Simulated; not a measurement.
# O2Cl2Ti2, ωPBEh: a self-consistent calculation at fixed positions

Program: an electronic-structure code (development build), plane waves with its own PAW datasets. The cell is strained, with displaced atoms. It was generated, and needn't be a real material.

## Input

Lengths are in Å, energies in eV and positions fractional. Keys for the starting density, mixing and convergence are left out.

```yaml
crystal:
  lattice:
    - [3.810202, 0.074163, -0.020239]
    - [0.065838, 3.38249, -0.159511]
    - [-0.043006, -0.381811, 7.866394]
  atoms:
    - { symbol: O, position: [0.789528, 0.740652, 0.947434] }
    - { symbol: O, position: [0.234652, 0.251391, 0.054168] }
    - { symbol: Cl, position: [0.247146, 0.22439, 0.659422] }
    - { symbol: Cl, position: [0.752928, 0.736107, 0.32863] }
    - { symbol: Ti, position: [0.262436, 0.769002, 0.878678], spin: 1.0 }
    - { symbol: Ti, position: [0.726838, 0.25485, 0.116035], spin: 1.0 }
kpoints:
  mp_grid: { grid: [5, 5, 3], shift: [0, 0, 0] }
magnetization:
  spin_polarized: true
scf:
  occupations: { method: fermi_dirac }
hamiltonian:
  pseudopotentials: { kind: paw }
  xc: wpbeh
basis:
  ecutwfc: 420
```

## Result

- Free energy: -8306.4061 eV per cell, -1384.4010 eV per atom (its zero depends on the PAW datasets)
- Energy extrapolated to zero smearing: -8306.4060 eV per cell
- Valence electrons: 50
- k-points at the start of the run: 38
- Spin: collinear
- Total spin moment of the cell: about 2.0 μB

Electrons near each atom are the smooth valence density's integral over a sphere (radii in Å: O 0.95, Cl 1.28, Ti 1.40). The spheres may overlap, only waves up to 11 Å⁻¹ are summed, and the values aren't ionic charges. The spin moments are the program's own, from other spheres that don't overlap.

| Atom | Electrons | Spin moment, μB |
|---|---|---|
| O 1 | 5.82 | 0.00 |
| O 2 | 5.83 | 0.00 |
| Cl 3 | 6.29 | 0.01 |
| Cl 4 | 6.34 | 0.01 |
| Ti 5 | 11.29 | 0.67 |
| Ti 6 | 11.39 | 0.68 |

Long-wave Fourier components of the smooth valence density, as its integral over the cell times exp(-iG·r), in electrons:

| h k l | d, Å | Re | Im |
|---|---|---|---|
| 0 0 1 | 7.840 | 20.4 | -0.04 |
| 0 0 2 | 3.920 | 4.81 | -0.40 |
| 1 0 0 | 3.808 | 0.04 | -0.19 |
| 1 0 -1 | 3.436 | -14.5 | -0.29 |
| 1 0 1 | 3.414 | 14.9 | 0.89 |
| 0 1 0 | 3.369 | 0.63 | -0.04 |
| 0 1 -1 | 3.208 | 6.64 | -1.52 |
| 0 1 1 | 2.994 | -6.51 | 1.45 |
| 1 0 -2 | 2.742 | -1.94 | -0.84 |
| 1 0 2 | 2.720 | 3.81 | 0.85 |
| 0 1 -2 | 2.684 | 23.1 | -0.99 |
| 0 0 3 | 2.613 | 2.12 | 0.18 |
| 1 1 0 | 2.572 | -0.85 | -0.79 |
| 1 1 -1 | 2.503 | 2.99 | 0.07 |

This state isn't known to be the ground state. A hybrid can settle in a wrong state on a partly filled d or f shell, so these values are doubtful.
